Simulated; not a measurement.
# Ta2Co4, HSE06: a self-consistent calculation at fixed positions

Program: an electronic-structure code (development build), plane waves with its own PAW datasets. The cell is a known structure type with other elements put in, then strained and with its atoms displaced. It was generated, and needn't be a real material.

## Input

Lengths are in Å, energies in eV and positions fractional. Keys for the starting density, mixing and convergence are left out.

```yaml
crystal:
  lattice:
    - [-0.012528, 4.362601, 0.054899]
    - [3.725322, -2.192301, 0.059264]
    - [-0.09791, -0.054429, -4.23187]
  atoms:
    - { symbol: Ta, position: [0.215572, 0.99361, 0.753974] }
    - { symbol: Ta, position: [0.780846, 0.99146, 0.246334] }
    - { symbol: Co, position: [0.893731, 0.329098, 0.750467] }
    - { symbol: Co, position: [0.115269, 0.661661, 0.244032] }
    - { symbol: Co, position: [0.458221, 0.341415, 0.222822] }
    - { symbol: Co, position: [0.541341, 0.666572, 0.748929] }
kpoints:
  mp_grid: { grid: [3, 3, 3], shift: [0, 0, 0] }
magnetization:
  spin_polarized: false
scf:
  occupations: { method: gaussian, width: 0.0356 }
hamiltonian:
  pseudopotentials: { kind: paw }
  xc: hse06
basis:
  ecutwfc: 420
```

## Result

The hybrid ran on the mesh above. Its free energy and density were then corrected to a 5×5×4 mesh, by adding the change that a PBE run showed between the two meshes.

- Free energy: -40358.2556 eV per cell, -6726.3759 eV per atom (its zero depends on the PAW datasets)
- Valence electrons: 94
- k-points at the start of the run: 14
- Spin: not polarised

Electrons near each atom are the smooth valence density's integral over a sphere (radii in Å: Ta 1.40, Co 1.39). The spheres may overlap, only waves up to 11 Å⁻¹ are summed, and the values aren't ionic charges.

| Atom | Electrons |
|---|---|
| Ta 1 | 11.85 |
| Ta 2 | 11.85 |
| Co 3 | 17.57 |
| Co 4 | 17.59 |
| Co 5 | 17.59 |
| Co 6 | 17.61 |

Long-wave Fourier components of the smooth valence density, as its integral over the cell times exp(-iG·r), in electrons:

| h k l | d, Å | Re | Im |
|---|---|---|---|
| 0 0 1 | 4.227 | 3.41 | 0.22 |
| 1 -1 0 | 3.773 | -2.51 | 1.93 |
| 1 0 0 | 3.751 | -2.21 | -0.60 |
| 0 1 0 | 3.716 | -12.2 | 0.74 |
| 1 0 -1 | 2.871 | 8.57 | -1.29 |
| 0 1 -1 | 2.858 | -1.59 | -2.53 |
| 1 -1 1 | 2.817 | -12.2 | -1.85 |
| 1 -1 -1 | 2.813 | 14.5 | -1.33 |
| 1 0 1 | 2.744 | -11.7 | -0.45 |
| 0 1 1 | 2.729 | -0.54 | -0.39 |
| 2 -1 0 | 2.181 | -44.9 | 1.35 |
| 1 -2 0 | 2.160 | 9.50 | -0.20 |
| 1 1 0 | 2.148 | 10.7 | -0.05 |
| 0 0 2 | 2.114 | -47.3 | -4.19 |

This state isn't known to be the ground state.
